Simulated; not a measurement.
# Sb2Ti2O6, r2SCAN +U: a self-consistent calculation at fixed positions

Program: an electronic-structure code (development build), plane waves with its own PAW datasets. The cell is a known structure type with other elements put in, at an estimated volume. It was generated, and needn't be a real material.

## Input

Lengths are in Å, energies in eV and positions fractional. Keys for the starting density, mixing and convergence are left out.

```yaml
crystal:
  lattice:
    - [3.84429757, 3.84429757, 0.0]
    - [0.0, 3.84429757, 3.97563548]
    - [3.84429757, 0.0, 3.97563548]
  atoms:
    - { symbol: Sb, position: [0.0, 0.0, 0.0] }
    - { symbol: Sb, position: [0.5, 0.5, 0.5] }
    - { symbol: Ti, position: [0.2358, 0.2642, 0.2642] }
    - { symbol: Ti, position: [0.7358, 0.7642, 0.7642] }
    - { symbol: O, position: [0.458, 0.042, 0.042] }
    - { symbol: O, position: [0.958, 0.542, 0.542] }
    - { symbol: O, position: [0.459, 0.541, 0.041] }
    - { symbol: O, position: [0.959, 0.041, 0.541] }
    - { symbol: O, position: [0.459, 0.041, 0.541] }
    - { symbol: O, position: [0.959, 0.541, 0.041] }
kpoints:
  mp_grid: { grid: [4, 4, 4], shift: [0.0, 0.0, 0.0] }
magnetization:
  spin_polarized: true
scf:
  occupations: { method: fermi_dirac }
hamiltonian:
  pseudopotentials: { kind: paw }
  xc: r2scan
  hubbard:
    projectors: all-electron-ortho-atomic
    sites:
      - { species: Ti, l: d, u_eff: 2.86 }
      - { species: O, l: p, u_eff: 5.92 }
basis:
  ecutwfc: 500
```

## Result

- Free energy: -21403.1405 eV per cell, -2140.3141 eV per atom (its zero depends on the PAW datasets)
- Energy extrapolated to zero smearing: -21403.0769 eV per cell
- Valence electrons: 90
- k-points at the start of the run: 36 (the crystal's symmetry wasn't imposed)
- Spin: collinear
- Total spin moment of the cell: about -1.1 μB

Electrons near each atom are the smooth valence density's integral over a sphere (radii in Å: Sb 1.40, Ti 1.40, O 0.95). The spheres may overlap, only waves up to 11 Å⁻¹ are summed, and the values aren't ionic charges. The spin moments are the program's own, from other spheres that don't overlap.

| Atom | Electrons | Spin moment, μB |
|---|---|---|
| Sb 1 | 12.57 | -0.06 |
| Sb 2 | 12.57 | -0.06 |
| Ti 3 | 12.24 | -0.30 |
| Ti 4 | 12.24 | -0.30 |
| O 5 | 5.86 | 0.01 |
| O 6 | 5.86 | 0.01 |
| O 7 | 5.85 | 0.01 |
| O 8 | 5.85 | 0.01 |
| O 9 | 5.85 | 0.01 |
| O 10 | 5.85 | 0.01 |

Long-wave Fourier components of the smooth valence density, as its integral over the cell times exp(-iG·r), in electrons:

| h k l | d, Å | Re | Im |
|---|---|---|---|
| 0 1 1 | 3.976 | -5.03 | 7.96 |
| 1 1 0 | 3.844 | -6.41 | 0.00 |
| 1 0 1 | 3.844 | -6.41 | 0.00 |
| 1 0 -1 | 2.764 | 21.9 | -1.98 |
| 1 1 2 | 2.764 | 21.9 | 1.98 |
| 1 2 1 | 2.764 | 21.9 | 1.98 |
| 1 -1 0 | 2.764 | 21.9 | -1.98 |
| 0 1 -1 | 2.718 | 20.6 | 0.00 |
| 2 1 1 | 2.718 | 20.6 | 0.00 |
| 0 2 0 | 2.244 | 21.4 | -8.85 |
| 0 0 2 | 2.244 | 21.4 | -8.85 |
| 2 0 0 | 2.244 | 21.4 | 8.85 |
| 2 2 2 | 2.244 | 21.4 | -8.85 |
| 0 2 2 | 1.988 | 30.0 | -19.4 |

This state isn't known to be the ground state.
